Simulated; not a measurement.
# PrSm3Ge6Li4, PBE: a self-consistent calculation at fixed positions

Program: an electronic-structure code (development build), plane waves with its own PAW datasets. The cell is a crystal's, with a point defect. It was generated, and needn't be a real material.

## Input

Lengths are in Å, energies in eV and positions fractional. Keys for the starting density, mixing and convergence are left out.

```yaml
crystal:
  lattice:
    - [4.090452, 0.034318, -0.024241]
    - [1.972641, -9.419778, 0.042395]
    - [0.037926, 0.040327, -6.776239]
  atoms:
    - { symbol: Pr, position: [0.460371, 0.10231, 0.762599] }
    - { symbol: Sm, position: [0.550527, 0.904264, 0.249814] }
    - { symbol: Sm, position: [0.672866, 0.676532, 0.744063] }
    - { symbol: Sm, position: [0.33639, 0.315915, 0.24575] }
    - { symbol: Ge, position: [0.058713, 0.876506, 0.940925] }
    - { symbol: Ge, position: [0.931104, 0.122943, 0.430792] }
    - { symbol: Ge, position: [0.9452, 0.123096, 0.067986] }
    - { symbol: Ge, position: [0.0509, 0.880456, 0.560845] }
    - { symbol: Ge, position: [0.278344, 0.446412, 0.753101] }
    - { symbol: Ge, position: [0.703687, 0.560341, 0.254837] }
    - { symbol: Li, position: [0.184924, 0.619279, 0.446787] }
    - { symbol: Li, position: [0.813823, 0.382018, 0.932397] }
    - { symbol: Li, position: [0.789136, 0.381994, 0.563966] }
    - { symbol: Li, position: [0.197833, 0.617626, 0.060281] }
kpoints:
  mp_grid: { grid: [5, 2, 3], shift: [0.5, 0.0, 0.5] }
magnetization:
  spin_polarized: false
scf:
  occupations: { method: fermi_dirac }
  lower_state_search: "off"
hamiltonian:
  pseudopotentials: { kind: paw }
  xc: pbe
basis:
  ecutwfc: 420
```

## Result

- Free energy: -58251.2647 eV per cell, -4160.8046 eV per atom (its zero depends on the PAW datasets)
- Energy extrapolated to zero smearing: -58249.8867 eV per cell
- Valence electrons: 157
- k-points at the start of the run: 16
- Spin: not polarised

Electrons near each atom are the smooth valence density's integral over a sphere (radii in Å: Pr 1.40, Sm 1.40, Ge 1.40, Li 1.40). The spheres may overlap, only waves up to 11 Å⁻¹ are summed, and the values aren't ionic charges.

| Atom | Electrons |
|---|---|
| Pr 1 | 10.49 |
| Sm 2 | 13.78 |
| Sm 3 | 13.76 |
| Sm 4 | 13.76 |
| Ge 5 | 13.15 |
| Ge 6 | 13.19 |
| Ge 7 | 13.26 |
| Ge 8 | 13.14 |
| Ge 9 | 13.09 |
| Ge 10 | 13.00 |
| Li 11 | 3.13 |
| Li 12 | 3.12 |
| Li 13 | 3.12 |
| Li 14 | 3.12 |

Long-wave Fourier components of the smooth valence density, as its integral over the cell times exp(-iG·r), in electrons:

| h k l | d, Å | Re | Im |
|---|---|---|---|
| 0 1 0 | 9.435 | 14.2 | 1.40 |
| 0 0 1 | 6.776 | 0.61 | -4.13 |
| 0 1 -1 | 5.534 | 13.2 | 3.35 |
| 0 1 1 | 5.474 | -11.7 | -5.84 |
| 0 2 0 | 4.718 | 11.8 | 1.16 |
| 1 0 0 | 4.010 | 10.6 | 2.50 |
| 1 1 0 | 3.984 | 11.2 | 0.72 |
| 0 2 -1 | 3.893 | 1.16 | 0.51 |
| 0 2 1 | 3.851 | -1.94 | 0.23 |
| 1 0 1 | 3.472 | 11.0 | 1.13 |
| 1 -1 0 | 3.454 | 31.3 | 2.78 |
| 1 1 1 | 3.447 | -14.5 | 1.56 |
| 1 0 -1 | 3.431 | -11.1 | -6.24 |
| 1 1 -1 | 3.421 | 12.9 | -1.46 |

This state isn't known to be the ground state.
